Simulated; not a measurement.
# Au2Cr2S4Na2O2C2N2, r2SCAN: a self-consistent calculation at fixed positions

Program: an electronic-structure code (development build), plane waves with its own PAW datasets. The cell is a stack of two films. It was generated, and needn't be a real material.

## Input

Lengths are in Å, energies in eV and positions fractional. Keys for the starting density, mixing and convergence are left out.

```yaml
crystal:
  lattice:
    - [6.444354, 0.116373, -0.119095]
    - [0.935606, -3.483271, -0.020274]
    - [-0.236658, 0.007009, 12.713291]
  atoms:
    - { symbol: Au, position: [0.595558, 0.70754, 0.082013] }
    - { symbol: Au, position: [0.534853, 0.232363, 0.350125] }
    - { symbol: Cr, position: [0.067253, 0.97766, 0.217389] }
    - { symbol: Cr, position: [0.000882, 0.505937, 0.487361] }
    - { symbol: S, position: [0.909141, 0.554326, 0.11338] }
    - { symbol: S, position: [0.849264, 0.075264, 0.381168] }
    - { symbol: S, position: [0.277721, 0.856512, 0.055033] }
    - { symbol: S, position: [0.217941, 0.395494, 0.322754] }
    - { symbol: Na, position: [0.168105, 0.674108, 0.743554] }
    - { symbol: Na, position: [0.051673, 0.244542, 0.940868] }
    - { symbol: O, position: [0.498436, 0.51043, 0.626121] }
    - { symbol: O, position: [0.380976, 0.069839, 0.825486] }
    - { symbol: C, position: [0.716709, 0.404104, 0.637743] }
    - { symbol: C, position: [0.593387, 0.966294, 0.838637] }
    - { symbol: "N", position: [0.943158, 0.297015, 0.654361] }
    - { symbol: "N", position: [0.824276, 0.850997, 0.854665] }
kpoints:
  mp_grid: { grid: [3, 5, 2], shift: [0.0, 0.5, 0.0] }
magnetization:
  spin_polarized: false
scf:
  occupations: { method: gaussian, width: 0.1017 }
  lower_state_search: "off"
hamiltonian:
  pseudopotentials: { kind: paw }
  xc: r2scan
basis:
  ecutwfc: 500
```

## Result

- Free energy: -42093.6384 eV per cell, -2630.8524 eV per atom (its zero depends on the PAW datasets)
- Energy extrapolated to zero smearing: -42093.6023 eV per cell
- Valence electrons: 138
- k-points at the start of the run: 16
- Spin: not polarised

Electrons near each atom are the smooth valence density's integral over a sphere (radii in Å: Au 1.40, Cr 1.40, S 1.32, Na 1.40, O 0.95, C 1.06, N 1.02). The spheres may overlap, only waves up to 11 Å⁻¹ are summed, and the values aren't ionic charges.

| Atom | Electrons |
|---|---|
| Au 1 | 18.60 |
| Au 2 | 18.60 |
| Cr 3 | 13.28 |
| Cr 4 | 12.98 |
| S 5 | 5.98 |
| S 6 | 5.98 |
| S 7 | 5.86 |
| S 8 | 5.97 |
| Na 9 | 8.25 |
| Na 10 | 8.55 |
| O 11 | 5.68 |
| O 12 | 5.79 |
| C 13 | 4.16 |
| C 14 | 4.22 |
| N 15 | 4.85 |
| N 16 | 4.76 |

Long-wave Fourier components of the smooth valence density, as its integral over the cell times exp(-iG·r), in electrons:

| h k l | d, Å | Re | Im |
|---|---|---|---|
| 0 0 1 | 12.707 | 3.62 | -17.7 |
| 0 0 2 | 6.353 | -4.03 | 3.07 |
| 1 0 0 | 6.251 | 5.62 | 2.37 |
| 1 0 -1 | 5.689 | -9.38 | -5.65 |
| 1 0 1 | 5.532 | -1.82 | 2.48 |
| 1 0 -2 | 4.537 | -2.26 | 14.0 |
| 1 0 2 | 4.379 | 7.27 | 9.38 |
| 0 0 3 | 4.236 | 6.09 | -15.7 |
| 1 0 -3 | 3.566 | -26.6 | -16.2 |
| 0 1 0 | 3.500 | -4.67 | -2.36 |
| 1 0 3 | 3.450 | -15.1 | 18.7 |
| 1 1 0 | 3.427 | -3.75 | -5.12 |
| 0 1 -1 | 3.376 | 21.7 | 28.2 |
| 0 1 1 | 3.372 | 11.8 | 12.2 |

This state isn't known to be the ground state.
